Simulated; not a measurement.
# Ga8Cl7Te8, a composed functional: a self-consistent calculation at fixed positions

Program: an electronic-structure code (development build), plane waves with its own PAW datasets. The cell is a crystal's, with a point defect. It was generated, and needn't be a real material.

## Input

Lengths are in Å, energies in eV and positions fractional. Keys for the starting density, mixing and convergence are left out.

```yaml
crystal:
  lattice:
    - [5.801014, 0.062971, -0.009835]
    - [0.155663, 14.29305, -0.039323]
    - [-0.01372, -0.022192, 8.209553]
  atoms:
    - { symbol: Ga, position: [0.036647, 0.313692, 0.011504] }
    - { symbol: Ga, position: [0.01903, 0.309083, 0.501612] }
    - { symbol: Ga, position: [0.965459, 0.690412, 0.006148] }
    - { symbol: Ga, position: [0.959546, 0.68983, 0.494984] }
    - { symbol: Ga, position: [0.520922, 0.186389, 0.24487] }
    - { symbol: Ga, position: [0.525945, 0.187952, 0.746461] }
    - { symbol: Ga, position: [0.488457, 0.813303, 0.24571] }
    - { symbol: Ga, position: [0.480663, 0.810927, 0.757287] }
    - { symbol: Cl, position: [0.262056, 0.426205, 0.000153] }
    - { symbol: Cl, position: [0.749933, 0.570716, 0.996754] }
    - { symbol: Cl, position: [0.724534, 0.575191, 0.494012] }
    - { symbol: Cl, position: [0.752101, 0.074801, 0.257608] }
    - { symbol: Cl, position: [0.76805, 0.080539, 0.744048] }
    - { symbol: Cl, position: [0.241003, 0.929907, 0.245795] }
    - { symbol: Cl, position: [0.235413, 0.931242, 0.748667] }
    - { symbol: Te, position: [0.241961, 0.154063, 0.008401] }
    - { symbol: Te, position: [0.243794, 0.155001, 0.501832] }
    - { symbol: Te, position: [0.749368, 0.838905, 0.001553] }
    - { symbol: Te, position: [0.750063, 0.839844, 0.490617] }
    - { symbol: Te, position: [0.746475, 0.34427, 0.243] }
    - { symbol: Te, position: [0.745517, 0.341298, 0.747257] }
    - { symbol: Te, position: [0.25685, 0.650105, 0.248962] }
    - { symbol: Te, position: [0.266966, 0.653007, 0.752339] }
kpoints:
  mp_grid: { grid: [3, 2, 3], shift: [0.5, 0.0, 0.0] }
magnetization:
  spin_polarized: false
scf:
  occupations: { method: fermi_dirac, width: 0.0104 }
  lower_state_search: "off"
hamiltonian:
  pseudopotentials: { kind: paw }
  xc: { exchange: { b88: 0.62, rpbe: 0.38 }, correlation: lda }
basis:
  ecutwfc: 420
```

## Result

- Free energy: -94776.9773 eV per cell, -4120.7381 eV per atom (its zero depends on the PAW datasets)
- Energy extrapolated to zero smearing: -94776.9739 eV per cell
- Valence electrons: 281
- k-points at the start of the run: 10
- Spin: not polarised

Electrons near each atom are the smooth valence density's integral over a sphere (radii in Å: Ga 1.40, Cl 1.28, Te 1.40). The spheres may overlap, only waves up to 11 Å⁻¹ are summed, and the values aren't ionic charges.

| Atom | Electrons |
|---|---|
| Ga 1 | 12.30 |
| Ga 2 | 11.99 |
| Ga 3 | 12.29 |
| Ga 4 | 12.24 |
| Ga 5 | 12.34 |
| Ga 6 | 12.33 |
| Ga 7 | 12.25 |
| Ga 8 | 12.15 |
| Cl 9 | 6.33 |
| Cl 10 | 6.30 |
| Cl 11 | 6.29 |
| Cl 12 | 6.36 |
| Cl 13 | 6.37 |
| Cl 14 | 6.28 |
| Cl 15 | 6.26 |
| Te 16 | 14.23 |
| Te 17 | 14.23 |
| Te 18 | 14.31 |
| Te 19 | 14.27 |
| Te 20 | 14.23 |
| Te 21 | 14.23 |
| Te 22 | 14.16 |
| Te 23 | 14.14 |

Long-wave Fourier components of the smooth valence density, as its integral over the cell times exp(-iG·r), in electrons:

| h k l | d, Å | Re | Im |
|---|---|---|---|
| 0 1 0 | 14.290 | 5.56 | 2.43 |
| 0 0 1 | 8.209 | 7.63 | -3.31 |
| 0 2 0 | 7.145 | -85.0 | -7.14 |
| 0 1 -1 | 7.135 | -7.05 | -1.61 |
| 0 1 1 | 7.102 | -5.56 | -1.80 |
| 1 0 0 | 5.800 | -1.91 | 8.37 |
| 1 1 0 | 5.415 | -30.1 | -8.15 |
| 0 2 -1 | 5.404 | 2.46 | 6.12 |
| 0 2 1 | 5.375 | 3.63 | 6.15 |
| 1 -1 0 | 5.334 | -27.2 | -2.92 |
| 0 3 0 | 4.763 | -0.21 | 3.89 |
| 1 0 -1 | 4.744 | -1.15 | -5.91 |
| 1 0 1 | 4.730 | -0.02 | -8.79 |
| 1 2 0 | 4.552 | -51.9 | -1.64 |

This state isn't known to be the ground state.
